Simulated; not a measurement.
# Hf2Cl2Ge2, r2SCAN: a self-consistent calculation at fixed positions

Program: an electronic-structure code (development build), plane waves with its own PAW datasets. The cell is a known structure type with other elements put in, then strained and with its atoms displaced. It was generated, and needn't be a real material.

## Input

Lengths are in Å, energies in eV and positions fractional. Keys for the starting density, mixing and convergence are left out.

```yaml
crystal:
  lattice:
    - [3.666498, -0.044443, -0.028116]
    - [-0.044443, 3.65026, -0.046246]
    - [-0.061754, -0.101573, 8.197003]
  atoms:
    - { symbol: Hf, position: [0.991233, 0.510404, 0.234815] }
    - { symbol: Hf, position: [0.501626, 0.006189, 0.743935] }
    - { symbol: Cl, position: [0.991148, 0.499968, 0.634642] }
    - { symbol: Cl, position: [0.456133, 0.03043, 0.387052] }
    - { symbol: Ge, position: [0.025612, 0.019057, 0.012769] }
    - { symbol: Ge, position: [0.492968, 0.500138, 0.005438] }
kpoints:
  mp_grid: { grid: [5, 5, 3], shift: [0.0, 0.0, 0.5] }
magnetization:
  spin_polarized: false
scf:
  occupations: { method: fermi_dirac }
  lower_state_search: "off"
hamiltonian:
  pseudopotentials: { kind: paw }
  xc: r2scan
basis:
  ecutwfc: 500
```

## Result

- Free energy: -42242.9563 eV per cell, -7040.4927 eV per atom (its zero depends on the PAW datasets)
- Energy extrapolated to zero smearing: -42242.8990 eV per cell
- Valence electrons: 94
- k-points at the start of the run: 38
- Spin: not polarised

Electrons near each atom are the smooth valence density's integral over a sphere (radii in Å: Hf 1.40, Cl 1.28, Ge 1.40). The spheres may overlap, only waves up to 11 Å⁻¹ are summed, and the values aren't ionic charges.

| Atom | Electrons |
|---|---|
| Hf 1 | 24.17 |
| Hf 2 | 23.89 |
| Cl 3 | 6.33 |
| Cl 4 | 6.30 |
| Ge 5 | 13.50 |
| Ge 6 | 13.48 |

Long-wave Fourier components of the smooth valence density, as its integral over the cell times exp(-iG·r), in electrons:

| h k l | d, Å | Re | Im |
|---|---|---|---|
| 0 0 1 | 8.194 | 18.8 | -0.83 |
| 0 0 2 | 4.097 | -18.0 | -8.06 |
| 1 0 0 | 3.665 | 0.05 | -1.89 |
| 0 1 0 | 3.649 | -0.18 | -1.61 |
| 1 0 -1 | 3.366 | 2.87 | 30.8 |
| 0 1 -1 | 3.365 | -4.29 | -31.6 |
| 1 0 1 | 3.326 | 2.41 | -33.3 |
| 0 1 1 | 3.302 | -1.59 | 30.3 |
| 0 1 -2 | 2.760 | -0.18 | -8.85 |
| 1 0 -2 | 2.753 | -1.69 | 5.77 |
| 0 0 3 | 2.731 | 18.8 | -4.57 |
| 1 0 2 | 2.711 | 0.20 | -11.7 |
| 0 1 2 | 2.691 | 0.90 | 5.41 |
| 1 -1 0 | 2.618 | -18.8 | -3.72 |

This state isn't known to be the ground state.
